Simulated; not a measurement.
# C4ClTl2Dy, a composed functional: a self-consistent calculation at fixed positions

Program: an electronic-structure code (development build), plane waves with its own PAW datasets. The cell is a known structure type with other elements put in, at an estimated volume. It was generated, and needn't be a real material.

## Input

Lengths are in Å, energies in eV and positions fractional. Keys for the starting density, mixing and convergence are left out.

```yaml
crystal:
  lattice:
    - [3.794468, 0.0, 0.0]
    - [0.0, 3.794468, 0.0]
    - [0.0, 0.0, 8.752453]
  atoms:
    - { symbol: C, position: [0.5, 0.0, 0.842] }
    - { symbol: C, position: [0.0, 0.5, 0.842] }
    - { symbol: C, position: [0.5, 0.0, 0.158] }
    - { symbol: C, position: [0.0, 0.5, 0.158] }
    - { symbol: Cl, position: [0.0, 0.0, 0.5] }
    - { symbol: Tl, position: [0.5, 0.5, 0.7187] }
    - { symbol: Tl, position: [0.5, 0.5, 0.2813] }
    - { symbol: Dy, position: [0.0, 0.0, 0.0] }
kpoints:
  mp_grid: { grid: [5, 5, 2], shift: [0.0, 0.0, 0.5] }
magnetization:
  spin_polarized: false
scf:
  occupations: { method: fermi_dirac, width: 0.1191 }
  lower_state_search: "off"
hamiltonian:
  pseudopotentials: { kind: paw }
  xc: { exchange: slater, correlation: vwn5 }
basis:
  ecutwfc: 420
```

## Result

- Free energy: -34685.3754 eV per cell, -4335.6719 eV per atom (its zero depends on the PAW datasets)
- Energy extrapolated to zero smearing: -34684.9931 eV per cell
- Valence electrons: 69
- k-points at the start of the run: 6
- Spin: not polarised

Electrons near each atom are the smooth valence density's integral over a sphere (radii in Å: C 1.06, Cl 1.28, Tl 1.40, Dy 1.40). The spheres may overlap, only waves up to 11 Å⁻¹ are summed, and the values aren't ionic charges.

| Atom | Electrons |
|---|---|
| C 1 | 3.54 |
| C 2 | 3.54 |
| C 3 | 3.54 |
| C 4 | 3.54 |
| Cl 5 | 6.10 |
| Tl 6 | 11.59 |
| Tl 7 | 11.59 |
| Dy 8 | 18.45 |

Long-wave Fourier components of the smooth valence density, as its integral over the cell times exp(-iG·r), in electrons:

| h k l | d, Å | Re | Im |
|---|---|---|---|
| 0 0 1 | 8.752 | 15.8 | 0.00 |
| 0 0 2 | 4.376 | -1.34 | 0.00 |
| 0 1 0 | 3.795 | 2.45 | 0.00 |
| 1 0 0 | 3.795 | 2.45 | 0.00 |
| 0 1 1 | 3.481 | 12.8 | 0.00 |
| 0 1 -1 | 3.481 | 12.8 | 0.00 |
| 1 0 1 | 3.481 | 12.8 | 0.00 |
| 1 0 -1 | 3.481 | 12.8 | 0.00 |
| 0 0 3 | 2.917 | 7.79 | 0.00 |
| 0 1 2 | 2.867 | 27.5 | 0.00 |
| 0 1 -2 | 2.867 | 27.5 | 0.00 |
| 1 0 2 | 2.867 | 27.5 | 0.00 |
| 1 0 -2 | 2.867 | 27.5 | 0.00 |
| 1 1 0 | 2.683 | 18.5 | 0.00 |

This state isn't known to be the ground state.
